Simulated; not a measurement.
# Ca4Au4Pb2, a composed functional: a self-consistent calculation at fixed positions

Program: an electronic-structure code (development build), plane waves with its own PAW datasets. The cell is strained, with displaced atoms. It was generated, and needn't be a real material.

## Input

Lengths are in Å, energies in eV and positions fractional. Keys for the starting density, mixing and convergence are left out.

```yaml
crystal:
  lattice:
    - [8.322174, 0.275202, -0.058389]
    - [0.275202, 8.174299, 0.093975]
    - [-0.027788, 0.044724, 3.717706]
  atoms:
    - { symbol: Ca, position: [0.180203, 0.65084, 0.501022] }
    - { symbol: Ca, position: [0.327285, 0.167388, 0.522541] }
    - { symbol: Ca, position: [0.812955, 0.337239, 0.507909] }
    - { symbol: Ca, position: [0.691691, 0.811403, 0.522093] }
    - { symbol: Au, position: [0.631451, 0.120444, 0.010698] }
    - { symbol: Au, position: [0.889535, 0.635852, 0.971438] }
    - { symbol: Au, position: [0.382075, 0.875991, 0.004494] }
    - { symbol: Au, position: [0.13139, 0.368269, 0.021393] }
    - { symbol: Pb, position: [0.997522, 0.997675, 0.021809] }
    - { symbol: Pb, position: [0.500728, 0.487357, 0.005057] }
kpoints:
  mp_grid: { grid: [2, 3, 5], shift: [0.5, 0.5, 0.5] }
magnetization:
  spin_polarized: false
scf:
  occupations: { method: fermi_dirac }
  lower_state_search: "off"
hamiltonian:
  pseudopotentials: { kind: paw }
  xc:
    exchange: { pbe: { weight: 1.0, kappa: 0.742, mu: 0.2142 } }
    correlation: { pbe: { weight: 1.0, beta: 0.0733 } }
basis:
  ecutwfc: 420
```

## Result

- Free energy: -83581.8718 eV per cell, -8358.1872 eV per atom (its zero depends on the PAW datasets)
- Energy extrapolated to zero smearing: -83581.8176 eV per cell
- Valence electrons: 144
- k-points at the start of the run: 15
- Spin: not polarised

Electrons near each atom are the smooth valence density's integral over a sphere (radii in Å: Ca 1.40, Au 1.40, Pb 1.40). The spheres may overlap, only waves up to 11 Å⁻¹ are summed, and the values aren't ionic charges.

| Atom | Electrons |
|---|---|
| Ca 1 | 8.46 |
| Ca 2 | 8.48 |
| Ca 3 | 8.44 |
| Ca 4 | 8.51 |
| Au 5 | 17.82 |
| Au 6 | 17.89 |
| Au 7 | 17.80 |
| Au 8 | 17.86 |
| Pb 9 | 11.99 |
| Pb 10 | 12.02 |

Long-wave Fourier components of the smooth valence density, as its integral over the cell times exp(-iG·r), in electrons:

| h k l | d, Å | Re | Im |
|---|---|---|---|
| 1 0 0 | 8.307 | 0.39 | 0.23 |
| 0 1 0 | 8.159 | -0.17 | -0.08 |
| 1 1 0 | 6.026 | -18.1 | 4.29 |
| 1 -1 0 | 5.636 | -14.7 | -0.29 |
| 2 0 0 | 4.154 | 2.66 | 0.71 |
| 0 2 0 | 4.080 | 3.29 | 0.40 |
| 2 1 0 | 3.806 | -22.5 | 5.13 |
| 1 2 0 | 3.763 | 16.4 | -4.66 |
| 0 0 1 | 3.717 | 46.6 | 0.00 |
| 2 -1 0 | 3.605 | 22.6 | -0.87 |
| 1 -2 0 | 3.568 | -19.0 | 0.53 |
| 0 1 1 | 3.414 | -0.23 | -1.84 |
| 1 0 -1 | 3.413 | 2.77 | -0.77 |
| 1 0 1 | 3.373 | -2.50 | -0.74 |

This state isn't known to be the ground state.
